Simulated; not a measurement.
# CdCrF6, r2SCAN with spin-orbit coupling: a self-consistent calculation at fixed positions

Program: an electronic-structure code (development build), plane waves with its own PAW datasets. The cell is strained, with displaced atoms. It was generated, and needn't be a real material.

## Input

Lengths are in Å, energies in eV and positions fractional. Keys for the starting density, mixing and convergence are left out.

```yaml
crystal:
  lattice:
    - [2.581889, 4.468729, -0.048553]
    - [-2.648942, 4.507443, -0.071922]
    - [0.043682, -3.055547, 4.784077]
  atoms:
    - { symbol: Cd, position: [0.518512, 0.499993, 0.510997] }
    - { symbol: Cr, position: [0.002636, 0.998798, 0.985321] }
    - { symbol: F, position: [0.256464, 0.630715, 0.795939] }
    - { symbol: F, position: [0.901594, 0.220704, 0.784142] }
    - { symbol: F, position: [0.636783, 0.922355, 0.743739] }
    - { symbol: F, position: [0.818557, 0.33546, 0.230143] }
    - { symbol: F, position: [0.095191, 0.788647, 0.226932] }
    - { symbol: F, position: [0.302916, 0.091664, 0.183342] }
kpoints:
  mp_grid: { grid: [4, 4, 4], shift: [0.0, 0.0, 0.0] }
magnetization:
  noncollinear: true
  spin_orbit: true
scf:
  occupations: { method: fermi_dirac, width: 0.0395 }
hamiltonian:
  pseudopotentials: { kind: paw_fr }
  xc: r2scan
basis:
  ecutwfc: 500
```

## Result

- Free energy: -16501.1091 eV per cell, -2062.6386 eV per atom (its zero depends on the PAW datasets)
- Energy extrapolated to zero smearing: -16501.0591 eV per cell
- Valence electrons: 76
- k-points at the start of the run: 36
- Spin: spinor wavefunctions, with every site's spin moment under 0.01 μB

Electrons near each atom are the smooth valence density's integral over a sphere (radii in Å: Cd 1.40, Cr 1.40, F 0.96). The spheres may overlap, only waves up to 11 Å⁻¹ are summed, and the values aren't ionic charges.

| Atom | Electrons |
|---|---|
| Cd 1 | 18.46 |
| Cr 2 | 16.38 |
| F 3 | 6.74 |
| F 4 | 6.79 |
| F 5 | 6.75 |
| F 6 | 6.76 |
| F 7 | 6.72 |
| F 8 | 6.89 |

Long-wave Fourier components of the smooth valence density, as its integral over the cell times exp(-iG·r), in electrons:

| h k l | d, Å | Re | Im |
|---|---|---|---|
| 0 0 1 | 4.742 | 2.05 | 2.45 |
| 1 1 -1 | 4.312 | 2.97 | -1.20 |
| 0 1 0 | 4.306 | 0.82 | -1.19 |
| 1 0 0 | 4.275 | 1.60 | 0.04 |
| 0 1 -1 | 3.869 | 29.9 | -0.58 |
| 1 0 -1 | 3.807 | 32.0 | -0.01 |
| 1 1 0 | 3.750 | 31.8 | -4.54 |
| 1 1 -2 | 2.824 | 18.3 | -5.26 |
| 1 0 1 | 2.780 | 17.8 | -8.96 |
| 0 1 1 | 2.773 | 18.8 | -1.54 |
| 1 -1 0 | 2.615 | 8.09 | 1.35 |
| 1 2 -1 | 2.613 | 7.80 | -1.01 |
| 2 1 -1 | 2.580 | 7.65 | -3.08 |
| 0 1 -2 | 2.435 | -5.98 | 1.82 |

A later search on this cell and these settings reached a state 199 meV per atom lower, so the state above isn't the ground state.
